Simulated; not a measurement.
# Lu2Ni4, a composed functional: a self-consistent calculation at fixed positions

Program: an electronic-structure code (development build), plane waves with its own PAW datasets. The cell matches entry 1537901 of the Crystallography Open Database, at 1.000 times its volume per atom.

## Input

Lengths are in Å, energies in eV and positions fractional. Keys for the starting density, mixing and convergence are left out.

```yaml
crystal:
  lattice:
    - [0.0, 3.531723, 3.531723]
    - [3.531723, 0.0, 3.531723]
    - [3.531723, 3.531723, 0.0]
  atoms:
    - { symbol: Lu, position: [0.0, 0.0, 0.0], spin: 0.0 }
    - { symbol: Lu, position: [0.25, 0.25, 0.25], spin: 0.0 }
    - { symbol: Ni, position: [0.625, 0.625, 0.625], spin: 2.0 }
    - { symbol: Ni, position: [0.125, 0.625, 0.625], spin: 2.0 }
    - { symbol: Ni, position: [0.625, 0.625, 0.125], spin: 2.0 }
    - { symbol: Ni, position: [0.625, 0.125, 0.625], spin: 2.0 }
kpoints:
  mp_grid: { grid: [3, 3, 3], shift: [0, 0, 0] }
magnetization:
  spin_polarized: true
scf:
  occupations: { method: fermi_dirac }
hamiltonian:
  pseudopotentials: { kind: paw }
  xc:
    exchange: pbe
    correlation: pbe
    exx: [{ coeff: 0.301, omega: 0.751 }, { coeff: 0.063 }]
basis:
  ecutwfc: 420
```

## Result

The hybrid ran on the mesh above. Its free energy and density were then corrected to a 5×5×5 mesh, by adding the change that a PBE run showed between the two meshes.

- Free energy: -52815.5202 eV per cell, -8802.5867 eV per atom (its zero depends on the PAW datasets)
- Valence electrons: 122
- k-points at the start of the run: 4
- Spin: collinear
- Total spin moment of the cell: about -0.2 μB

Electrons near each atom are the smooth valence density's integral over a sphere (radii in Å: Lu 1.40, Ni 1.38). The spheres may overlap, only waves up to 11 Å⁻¹ are summed, and the values aren't ionic charges. The spin moments are the program's own, from other spheres that don't overlap.

| Atom | Electrons | Spin moment, μB |
|---|---|---|
| Lu 1 | 22.91 | -0.17 |
| Lu 2 | 22.91 | -0.17 |
| Ni 3 | 17.86 | 0.23 |
| Ni 4 | 17.86 | 0.23 |
| Ni 5 | 17.86 | 0.23 |
| Ni 6 | 17.86 | 0.23 |

Long-wave Fourier components of the smooth valence density, as its integral over the cell times exp(-iG·r), in electrons:

| h k l | d, Å | Re | Im |
|---|---|---|---|
| 0 0 1 | 4.078 | -1.86 | 1.86 |
| 0 1 0 | 4.078 | -1.86 | 1.86 |
| 1 0 0 | 4.078 | -1.86 | 1.86 |
| 1 1 1 | 4.078 | -1.86 | -1.86 |
| 0 1 -1 | 2.497 | 30.4 | 0.00 |
| 1 0 -1 | 2.497 | 30.4 | 0.00 |
| 1 1 2 | 2.497 | 30.4 | 0.00 |
| 1 2 1 | 2.497 | 30.4 | 0.00 |
| 1 -1 0 | 2.497 | 30.4 | 0.00 |
| 2 1 1 | 2.497 | 30.4 | 0.00 |
| 0 1 2 | 2.130 | 29.0 | 29.0 |
| 0 2 1 | 2.130 | 29.0 | 29.0 |
| 1 0 2 | 2.130 | 29.0 | 29.0 |
| 1 1 -1 | 2.130 | 29.0 | -29.0 |

This state isn't known to be the ground state.
